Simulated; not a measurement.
# Pt3LuB, r2SCAN: a self-consistent calculation at fixed positions

Program: an electronic-structure code (development build), plane waves with its own PAW datasets. The cell is a known structure type with other elements put in, then strained and with its atoms displaced. It was generated, and needn't be a real material.

## Input

Lengths are in Å, energies in eV and positions fractional. Keys for the starting density, mixing and convergence are left out.

```yaml
crystal:
  lattice:
    - [4.255749, -0.007798, 0.039966]
    - [-0.007798, 4.192023, -0.012147]
    - [0.039966, -0.012147, 4.194911]
  atoms:
    - { symbol: Pt, position: [0.995943, 0.508638, 0.505693] }
    - { symbol: Pt, position: [0.500834, 0.996144, 0.505191] }
    - { symbol: Pt, position: [0.487687, 0.503873, 0.001182] }
    - { symbol: Lu, position: [0.005208, 0.994017, 0.978283] }
    - { symbol: B, position: [0.516835, 0.504313, 0.513848] }
kpoints:
  mp_grid: { grid: [4, 4, 4], shift: [0.5, 0.0, 0.5] }
magnetization:
  spin_polarized: false
scf:
  occupations: { method: fermi_dirac, width: 0.0132 }
  lower_state_search: "off"
hamiltonian:
  pseudopotentials: { kind: paw }
  xc: r2scan
basis:
  ecutwfc: 500
```

## Result

- Free energy: -52514.2684 eV per cell, -10502.8537 eV per atom (its zero depends on the PAW datasets)
- Energy extrapolated to zero smearing: -52514.2677 eV per cell
- Valence electrons: 82
- k-points at the start of the run: 32
- Spin: not polarised

Electrons near each atom are the smooth valence density's integral over a sphere (radii in Å: Pt 1.40, Lu 1.40, B 1.15). The spheres may overlap, only waves up to 11 Å⁻¹ are summed, and the values aren't ionic charges.

| Atom | Electrons |
|---|---|
| Pt 1 | 17.28 |
| Pt 2 | 17.30 |
| Pt 3 | 17.30 |
| Lu 4 | 22.91 |
| B 5 | 3.58 |

Long-wave Fourier components of the smooth valence density, as its integral over the cell times exp(-iG·r), in electrons:

| h k l | d, Å | Re | Im |
|---|---|---|---|
| 1 0 0 | 4.255 | 4.38 | -1.10 |
| 0 0 1 | 4.194 | 4.19 | 3.78 |
| 0 1 0 | 4.192 | 4.36 | 2.24 |
| 1 0 1 | 3.016 | 7.47 | 0.42 |
| 1 -1 0 | 2.992 | 7.49 | -0.79 |
| 1 1 0 | 2.981 | 7.52 | 0.57 |
| 0 1 -1 | 2.974 | 7.48 | -2.24 |
| 1 0 -1 | 2.959 | 7.34 | -4.21 |
| 0 1 1 | 2.957 | 7.22 | 2.26 |
| 1 -1 1 | 2.456 | 40.2 | 1.84 |
| 1 1 1 | 2.440 | 39.8 | 2.07 |
| 1 1 -1 | 2.419 | 39.4 | -0.86 |
| 1 -1 -1 | 2.416 | 39.1 | -1.10 |
| 2 0 0 | 2.128 | 35.0 | 0.37 |

This state isn't known to be the ground state.
